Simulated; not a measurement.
# PLiS4, PBE: a self-consistent calculation at fixed positions

Program: an electronic-structure code (development build), plane waves with its own PAW datasets. The cell is a crystal's, with a point defect. It was generated, and needn't be a real material.

## Input

Lengths are in Å, energies in eV and positions fractional. Keys for the starting density, mixing and convergence are left out.

```yaml
crystal:
  lattice:
    - [-0.079669, 5.709553, -0.504726]
    - [5.901437, -0.079669, -0.091642]
    - [2.982067, 3.206989, -4.761003]
  atoms:
    - { symbol: P, position: [0.746901, 0.253209, 0.506196] }
    - { symbol: Li, position: [0.481463, 0.493312, 0.008235] }
    - { symbol: S, position: [0.420602, 0.913333, 0.704929] }
    - { symbol: S, position: [0.077249, 0.130337, 0.278914] }
    - { symbol: S, position: [0.857514, 0.339007, 0.734906] }
    - { symbol: S, position: [0.655912, 0.596051, 0.267435] }
kpoints:
  mp_grid: { grid: [4, 4, 4], shift: [0.5, 0.0, 0.5] }
magnetization:
  spin_polarized: false
scf:
  occupations: { method: fermi_dirac }
  lower_state_search: "off"
hamiltonian:
  pseudopotentials: { kind: paw }
  xc: pbe
basis:
  ecutwfc: 420
```

## Result

- Free energy: -4569.1858 eV per cell, -761.5310 eV per atom (its zero depends on the PAW datasets)
- Energy extrapolated to zero smearing: -4569.1017 eV per cell
- Valence electrons: 32
- k-points at the start of the run: 32
- Spin: not polarised

Electrons near each atom are the smooth valence density's integral over a sphere (radii in Å: P 1.39, Li 1.40, S 1.32). The spheres may overlap, only waves up to 11 Å⁻¹ are summed, and the values aren't ionic charges.

| Atom | Electrons |
|---|---|
| P 1 | 5.37 |
| Li 2 | 2.90 |
| S 3 | 5.33 |
| S 4 | 5.31 |
| S 5 | 5.21 |
| S 6 | 5.12 |

Long-wave Fourier components of the smooth valence density, as its integral over the cell times exp(-iG·r), in electrons:

| h k l | d, Å | Re | Im |
|---|---|---|---|
| 1 0 1 | 5.183 | -1.81 | -5.67 |
| 0 1 1 | 4.984 | -2.24 | 5.21 |
| 0 1 0 | 4.824 | -1.53 | -5.46 |
| 1 0 0 | 4.413 | -1.88 | 5.43 |
| 0 0 1 | 4.409 | -3.47 | -0.11 |
| 1 -1 0 | 4.143 | -0.94 | 0.53 |
| 1 1 1 | 4.013 | -0.86 | 1.18 |
| 1 1 2 | 3.216 | 3.14 | 11.0 |
| 1 -1 1 | 3.189 | 3.46 | -10.8 |
| 0 2 1 | 2.949 | -5.97 | -0.73 |
| 1 -1 -1 | 2.873 | 3.99 | 9.30 |
| 2 0 1 | 2.821 | -5.31 | 0.45 |
| 1 0 2 | 2.817 | -2.32 | 0.74 |
| 1 1 0 | 2.770 | 3.26 | -8.05 |

This state isn't known to be the ground state.
